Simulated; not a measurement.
# WGa2, PBE: a self-consistent calculation at fixed positions

Program: an electronic-structure code (development build), plane waves with its own PAW datasets. The cell is a known structure type with other elements put in, at an estimated volume. It was generated, and needn't be a real material.

## Input

Lengths are in Å, energies in eV and positions fractional. Keys for the starting density, mixing and convergence are left out.

```yaml
crystal:
  lattice:
    - [0.0, 3.333061, 0.0]
    - [3.333061, 0.0, 0.0]
    - [1.666531, 1.666531, -4.0885]
  atoms:
    - { symbol: W, position: [0.0, 0.0, 0.0] }
    - { symbol: Ga, position: [0.333, 0.333, 0.334] }
    - { symbol: Ga, position: [0.667, 0.667, 0.666] }
kpoints:
  mp_grid: { grid: [6, 6, 5], shift: [0.0, 0.0, 0.5] }
magnetization:
  spin_polarized: false
scf:
  occupations: { method: gaussian, width: 0.0166 }
  lower_state_search: "off"
hamiltonian:
  pseudopotentials: { kind: paw }
  xc: pbe
basis:
  ecutwfc: 420
```

## Result

- Free energy: -17949.9393 eV per cell, -5983.3131 eV per atom (its zero depends on the PAW datasets)
- Energy extrapolated to zero smearing: -17949.9391 eV per cell
- Valence electrons: 40
- k-points at the start of the run: 55
- Spin: not polarised

Electrons near each atom are the smooth valence density's integral over a sphere (radii in Å: W 1.40, Ga 1.40). The spheres may overlap, only waves up to 11 Å⁻¹ are summed, and the values aren't ionic charges.

| Atom | Electrons |
|---|---|
| W 1 | 12.50 |
| Ga 2 | 12.46 |
| Ga 3 | 12.46 |

Long-wave Fourier components of the smooth valence density, as its integral over the cell times exp(-iG·r), in electrons:

| h k l | d, Å | Re | Im |
|---|---|---|---|
| 0 0 1 | 4.088 | -0.81 | 0.00 |
| 0 1 0 | 3.087 | -1.64 | 0.00 |
| 0 1 1 | 3.087 | -1.63 | 0.00 |
| 1 0 0 | 3.087 | -1.64 | 0.00 |
| 1 0 1 | 3.087 | -1.63 | 0.00 |
| 1 1 1 | 2.357 | 20.8 | 0.00 |
| 1 -1 0 | 2.357 | 20.8 | 0.00 |
| 0 1 2 | 2.110 | 18.7 | 0.00 |
| 0 1 -1 | 2.110 | 18.7 | 0.00 |
| 1 0 2 | 2.110 | 18.7 | 0.00 |
| 1 0 -1 | 2.110 | 18.7 | 0.00 |
| 0 0 2 | 2.044 | -2.92 | 0.00 |
| 1 1 0 | 2.042 | -3.08 | 0.00 |
| 1 1 2 | 2.042 | -3.07 | 0.00 |

This state isn't known to be the ground state.
